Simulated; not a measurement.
# Pd4Sb8, r2SCAN: a self-consistent calculation at fixed positions

Program: an electronic-structure code (development build), plane waves with its own PAW datasets. The cell is strained, with displaced atoms. It was generated, and needn't be a real material.

## Input

Lengths are in Å, energies in eV and positions fractional. Keys for the starting density, mixing and convergence are left out.

```yaml
crystal:
  lattice:
    - [6.620317, 0.000107, 0.006482]
    - [0.000107, 6.599166, -0.028369]
    - [0.006482, -0.028369, 6.554679]
  atoms:
    - { symbol: Pd, position: [0.029471, 0.026429, 0.96495] }
    - { symbol: Pd, position: [0.503097, 0.964746, 0.514932] }
    - { symbol: Pd, position: [0.500928, 0.48469, 0.008148] }
    - { symbol: Pd, position: [0.994327, 0.471579, 0.490455] }
    - { symbol: Sb, position: [0.421199, 0.384017, 0.374571] }
    - { symbol: Sb, position: [0.106062, 0.682822, 0.901823] }
    - { symbol: Sb, position: [0.867923, 0.142491, 0.654614] }
    - { symbol: Sb, position: [0.592873, 0.836343, 0.094302] }
    - { symbol: Sb, position: [0.662206, 0.605196, 0.623541] }
    - { symbol: Sb, position: [0.880153, 0.401106, 0.080395] }
    - { symbol: Sb, position: [0.118321, 0.865806, 0.463109] }
    - { symbol: Sb, position: [0.360033, 0.108407, 0.929184] }
kpoints:
  mp_grid: { grid: [3, 3, 3], shift: [0.0, 0.0, 0.0] }
magnetization:
  spin_polarized: false
scf:
  occupations: { method: tetrahedron }
  lower_state_search: "off"
hamiltonian:
  pseudopotentials: { kind: paw }
  xc: r2scan
basis:
  ecutwfc: 500
```

## Result

- Free energy: -79935.3785 eV per cell, -6661.2815 eV per atom (its zero depends on the PAW datasets)
- Valence electrons: 192
- k-points at the start of the run: 14
- Spin: not polarised

Electrons near each atom are the smooth valence density's integral over a sphere (radii in Å: Pd 1.40, Sb 1.40). The spheres may overlap, only waves up to 11 Å⁻¹ are summed, and the values aren't ionic charges.

| Atom | Electrons |
|---|---|
| Pd 1 | 17.87 |
| Pd 2 | 17.26 |
| Pd 3 | 17.56 |
| Pd 4 | 17.42 |
| Sb 5 | 13.11 |
| Sb 6 | 13.26 |
| Sb 7 | 13.26 |
| Sb 8 | 13.19 |
| Sb 9 | 13.21 |
| Sb 10 | 13.16 |
| Sb 11 | 13.07 |
| Sb 12 | 13.40 |

Long-wave Fourier components of the smooth valence density, as its integral over the cell times exp(-iG·r), in electrons:

| h k l | d, Å | Re | Im |
|---|---|---|---|
| 1 0 0 | 6.620 | 0.31 | 1.70 |
| 0 1 0 | 6.599 | -2.55 | 2.57 |
| 0 0 1 | 6.554 | 5.69 | 10.5 |
| 1 1 0 | 4.674 | 4.11 | -17.6 |
| 1 -1 0 | 4.674 | -0.76 | -9.95 |
| 0 1 -1 | 4.671 | 3.42 | -15.5 |
| 1 0 1 | 4.662 | -5.36 | 7.14 |
| 1 0 -1 | 4.653 | 2.00 | -18.0 |
| 0 1 1 | 4.630 | 0.03 | 9.51 |
| 1 -1 1 | 3.819 | 26.1 | -4.51 |
| 1 1 -1 | 3.814 | 14.2 | -12.1 |
| 1 1 1 | 3.797 | 21.7 | 3.74 |
| 1 -1 -1 | 3.792 | 21.6 | -3.66 |
| 2 0 0 | 3.310 | 54.9 | -3.97 |

This state isn't known to be the ground state.
